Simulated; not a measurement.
# Mg2Ba2Si2, a composed functional: a self-consistent calculation at fixed positions

Program: an electronic-structure code (development build), plane waves with its own PAW datasets. The cell matches entry 9008329 of the Crystallography Open Database, at 1.029 times its volume per atom.

## Input

Lengths are in Å, energies in eV and positions fractional. Keys for the starting density, mixing and convergence are left out.

```yaml
crystal:
  lattice:
    - [4.65353355, 0.0, 0.0]
    - [0.0, 4.65353355, 0.0]
    - [0.0, 0.0, 7.94431866]
  atoms:
    - { symbol: Mg, position: [0.0, 0.0, 0.0] }
    - { symbol: Mg, position: [0.5, 0.5, 0.0] }
    - { symbol: Ba, position: [0.5, 0.0, 0.661] }
    - { symbol: Ba, position: [0.0, 0.5, 0.339] }
    - { symbol: Si, position: [0.5, 0.0, 0.206] }
    - { symbol: Si, position: [0.0, 0.5, 0.794] }
kpoints:
  mp_grid: { grid: [4, 4, 3], shift: [0.0, 0.0, 0.0] }
magnetization:
  spin_polarized: false
scf:
  occupations: { method: fermi_dirac }
  lower_state_search: "off"
hamiltonian:
  pseudopotentials: { kind: paw }
  xc:
    exchange: { pbe: { weight: 1.0, kappa: 1.158, mu: 0.2475 } }
    correlation: pbe
basis:
  ecutwfc: 420
```

## Result

- Free energy: -17114.8032 eV per cell, -2852.4672 eV per atom (its zero depends on the PAW datasets)
- Energy extrapolated to zero smearing: -17114.7893 eV per cell
- Valence electrons: 48
- k-points at the start of the run: 12
- Spin: not polarised

Electrons near each atom are the smooth valence density's integral over a sphere (radii in Å: Mg 1.40, Ba 1.40, Si 1.40). The spheres may overlap, only waves up to 11 Å⁻¹ are summed, and the values aren't ionic charges.

| Atom | Electrons |
|---|---|
| Mg 1 | 8.92 |
| Mg 2 | 8.92 |
| Ba 3 | 7.38 |
| Ba 4 | 7.38 |
| Si 5 | 3.15 |
| Si 6 | 3.15 |

Long-wave Fourier components of the smooth valence density, as its integral over the cell times exp(-iG·r), in electrons:

| h k l | d, Å | Re | Im |
|---|---|---|---|
| 0 0 1 | 7.944 | 11.8 | 0.00 |
| 0 1 1 | 4.015 | 0.00 | 4.73 |
| 0 1 -1 | 4.015 | 0.00 | -4.73 |
| 1 0 1 | 4.015 | 0.00 | -4.73 |
| 1 0 -1 | 4.015 | 0.00 | 4.73 |
| 0 0 2 | 3.972 | 7.55 | 0.00 |
| 1 1 0 | 3.291 | 3.90 | 0.00 |
| 1 -1 0 | 3.291 | 3.90 | 0.00 |
| 1 1 1 | 3.040 | 17.5 | 0.00 |
| 1 1 -1 | 3.040 | 17.5 | 0.00 |
| 1 -1 1 | 3.040 | 17.5 | 0.00 |
| 1 -1 -1 | 3.040 | 17.5 | 0.00 |
| 0 1 2 | 3.021 | 0.00 | -7.39 |
| 0 1 -2 | 3.021 | 0.00 | 7.39 |

This state isn't known to be the ground state.
